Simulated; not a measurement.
# S, PBE: a self-consistent calculation at fixed positions

Program: an electronic-structure code (development build), plane waves with its own PAW datasets. The cell is a known structure type with other elements put in, then strained and with its atoms displaced. It was generated, and needn't be a real material.

## Input

Lengths are in Å, energies in eV and positions fractional. Keys for the starting density, mixing and convergence are left out.

```yaml
crystal:
  lattice:
    - [-0.012818, 2.097924, 2.093996]
    - [2.1026, -0.008417, 2.089594]
    - [2.11665, 2.107572, -0.022466]
  atoms:
    - { symbol: S, position: [0.995484, 0.913421, 0.044051] }
kpoints:
  mp_grid: { grid: [7, 7, 7], shift: [0.0, 0.0, 0.5] }
magnetization:
  spin_polarized: false
scf:
  occupations: { method: fermi_dirac }
  lower_state_search: "off"
hamiltonian:
  pseudopotentials: { kind: paw }
  xc: pbe
basis:
  ecutwfc: 420
```

## Result

- Free energy: -900.7017 eV per cell, -900.7017 eV per atom (its zero depends on the PAW datasets)
- Energy extrapolated to zero smearing: -900.6823 eV per cell
- Valence electrons: 6
- k-points at the start of the run: 172
- Spin: not polarised

Electrons near each atom are the smooth valence density's integral over a sphere (radii in Å: S 1.32). The spheres may overlap, only waves up to 11 Å⁻¹ are summed, and the values aren't ionic charges.

| Atom | Electrons |
|---|---|
| S 1 | 4.83 |

Long-wave Fourier components of the smooth valence density, as its integral over the cell times exp(-iG·r), in electrons:

| h k l | d, Å | Re | Im |
|---|---|---|---|
| 0 0 1 | 2.453 | 1.51 | -0.43 |
| 1 0 0 | 2.438 | 1.56 | 0.04 |
| 0 1 0 | 2.431 | 1.33 | 0.80 |
| 1 1 1 | 2.418 | 1.46 | 0.45 |
| 0 1 1 | 2.116 | 0.94 | 0.26 |
| 1 0 1 | 2.107 | 0.93 | -0.24 |
| 1 1 0 | 2.103 | 0.80 | 0.52 |
| 1 0 -1 | 1.501 | 0.02 | 0.01 |
| 1 -1 0 | 1.493 | 0.02 | -0.01 |
| 0 1 2 | 1.280 | -0.15 | 0.00 |
| 1 -1 -1 | 1.278 | -0.15 | 0.04 |
| 1 1 -1 | 1.276 | -0.10 | -0.12 |
| 1 0 2 | 1.275 | -0.14 | 0.08 |
| 1 -1 1 | 1.272 | -0.11 | 0.11 |

This state isn't known to be the ground state.
